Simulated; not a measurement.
# Ga2Au2Nd, a composed functional: a self-consistent calculation at fixed positions

Program: an electronic-structure code (development build), plane waves with its own PAW datasets. The cell is a known structure type with other elements put in, then strained and with its atoms displaced. It was generated, and needn't be a real material.

## Input

Lengths are in Å, energies in eV and positions fractional. Keys for the starting density, mixing and convergence are left out.

```yaml
crystal:
  lattice:
    - [0.057558, 4.202661, -0.020629]
    - [4.215395, 0.057558, 0.005529]
    - [2.12946, 2.156288, -5.435228]
  atoms:
    - { symbol: Ga, position: [0.375703, 0.375446, 0.279399] }
    - { symbol: Ga, position: [0.646148, 0.610128, 0.774474] }
    - { symbol: Au, position: [0.750714, 0.182837, 0.488935] }
    - { symbol: Au, position: [0.156582, 0.720526, 0.509469] }
    - { symbol: Nd, position: [0.008961, 0.01414, 0.017382] }
kpoints:
  mp_grid: { grid: [5, 5, 4], shift: [0.0, 0.5, 0.0] }
magnetization:
  spin_polarized: false
scf:
  occupations: { method: fermi_dirac, width: 0.1113 }
  lower_state_search: "off"
hamiltonian:
  pseudopotentials: { kind: paw }
  xc: { exchange: { b88: 0.14, rpw86: 0.86 }, correlation: vwn5 }
basis:
  ecutwfc: 420
```

## Result

- Free energy: -41778.2422 eV per cell, -8355.6484 eV per atom (its zero depends on the PAW datasets)
- Energy extrapolated to zero smearing: -41777.9564 eV per cell
- Valence electrons: 78
- k-points at the start of the run: 51
- Spin: not polarised

Electrons near each atom are the smooth valence density's integral over a sphere (radii in Å: Ga 1.40, Au 1.40, Nd 1.40). The spheres may overlap, only waves up to 11 Å⁻¹ are summed, and the values aren't ionic charges.

| Atom | Electrons |
|---|---|
| Ga 1 | 12.63 |
| Ga 2 | 12.76 |
| Au 3 | 18.24 |
| Au 4 | 18.38 |
| Nd 5 | 11.54 |

Long-wave Fourier components of the smooth valence density, as its integral over the cell times exp(-iG·r), in electrons:

| h k l | d, Å | Re | Im |
|---|---|---|---|
| 0 0 1 | 5.428 | -22.1 | -1.28 |
| 0 1 0 | 3.932 | -3.51 | -0.50 |
| 1 0 1 | 3.931 | -12.6 | 0.25 |
| 0 1 1 | 3.925 | -10.0 | -1.63 |
| 1 0 0 | 3.905 | 2.87 | 2.81 |
| 1 1 1 | 3.017 | 5.02 | -18.5 |
| 1 -1 0 | 2.935 | 3.03 | -1.57 |
| 1 0 2 | 2.755 | 19.9 | -5.23 |
| 0 1 -1 | 2.749 | 16.3 | 2.29 |
| 0 1 2 | 2.741 | 23.2 | -3.94 |
| 1 0 -1 | 2.728 | 11.6 | -0.52 |
| 0 0 2 | 2.714 | 10.4 | 4.71 |
| 1 1 2 | 2.643 | 21.9 | 9.95 |
| 1 1 0 | 2.631 | 22.0 | 10.7 |

This state isn't known to be the ground state.
